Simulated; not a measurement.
# Si4Nb12, r2SCAN: a self-consistent calculation at fixed positions

Program: an electronic-structure code (development build), plane waves with its own PAW datasets. The cell is a slab in vacuum. It was generated, and needn't be a real material.

## Input

Lengths are in Å, energies in eV and positions fractional. Keys for the starting density, mixing and convergence are left out.

```yaml
crystal:
  lattice:
    - [5.293659, 0.0, 0.0]
    - [0.044604, 5.248315, 0.0]
    - [0.0, 0.0, 21.461441]
  atoms:
    - { symbol: Si, position: [0.990751, 0.978966, 0.21717] }
    - { symbol: Si, position: [0.974425, 0.974113, 0.464475] }
    - { symbol: Si, position: [0.496138, 0.496379, 0.091952] }
    - { symbol: Si, position: [0.484169, 0.48362, 0.339548] }
    - { symbol: Nb, position: [0.490286, 0.239414, 0.214663] }
    - { symbol: Nb, position: [0.473892, 0.242814, 0.465465] }
    - { symbol: Nb, position: [0.979045, 0.496407, 0.155787] }
    - { symbol: Nb, position: [0.978266, 0.476193, 0.403612] }
    - { symbol: Nb, position: [0.501572, 0.733646, 0.218202] }
    - { symbol: Nb, position: [0.478479, 0.727047, 0.466547] }
    - { symbol: Nb, position: [0.992887, 0.485153, 0.030756] }
    - { symbol: Nb, position: [0.978146, 0.490684, 0.275983] }
    - { symbol: Nb, position: [0.743201, 0.000862, 0.095187] }
    - { symbol: Nb, position: [0.729622, 0.976548, 0.340066] }
    - { symbol: Nb, position: [0.247214, 0.993544, 0.094588] }
    - { symbol: Nb, position: [0.226316, 0.981919, 0.342962] }
kpoints:
  mp_grid: { grid: [4, 4, 1], shift: [0.5, 0.5, 0.0] }
magnetization:
  spin_polarized: false
scf:
  occupations: { method: fermi_dirac }
  lower_state_search: "off"
hamiltonian:
  pseudopotentials: { kind: paw }
  xc: r2scan
basis:
  ecutwfc: 500
```

## Result

- Free energy: -57315.8253 eV per cell, -3582.2391 eV per atom (its zero depends on the PAW datasets)
- Energy extrapolated to zero smearing: -57315.5428 eV per cell
- Valence electrons: 172
- k-points at the start of the run: 8
- Spin: not polarised

Electrons near each atom are the smooth valence density's integral over a sphere (radii in Å: Si 1.40, Nb 1.40). The spheres may overlap, only waves up to 11 Å⁻¹ are summed, and the values aren't ionic charges.

| Atom | Electrons |
|---|---|
| Si 1 | 3.32 |
| Si 2 | 3.12 |
| Si 3 | 3.22 |
| Si 4 | 3.27 |
| Nb 5 | 11.34 |
| Nb 6 | 11.29 |
| Nb 7 | 11.35 |
| Nb 8 | 11.12 |
| Nb 9 | 11.37 |
| Nb 10 | 11.29 |
| Nb 11 | 11.10 |
| Nb 12 | 11.34 |
| Nb 13 | 11.29 |
| Nb 14 | 11.31 |
| Nb 15 | 11.27 |
| Nb 16 | 11.30 |

Long-wave Fourier components of the smooth valence density, as its integral over the cell times exp(-iG·r), in electrons:

| h k l | d, Å | Re | Im |
|---|---|---|---|
| 0 0 1 | 21.461 | -7.13 | -110 |
| 0 0 2 | 10.731 | -1.84 | -0.83 |
| 0 0 3 | 7.154 | -9.40 | -33.7 |
| 0 0 4 | 5.365 | -1.33 | 2.00 |
| 1 0 0 | 5.293 | 0.01 | 1.37 |
| 0 1 0 | 5.248 | -1.28 | 0.05 |
| 1 0 1 | 5.139 | 20.0 | 1.11 |
| 1 0 -1 | 5.139 | 15.2 | 3.81 |
| 0 1 1 | 5.098 | -0.77 | -2.29 |
| 0 1 -1 | 5.098 | -2.18 | -0.20 |
| 1 0 2 | 4.747 | 0.74 | -3.41 |
| 1 0 -2 | 4.747 | -1.06 | -2.97 |
| 0 1 2 | 4.715 | -1.68 | -1.58 |
| 0 1 -2 | 4.715 | 0.63 | -1.79 |

This state isn't known to be the ground state.
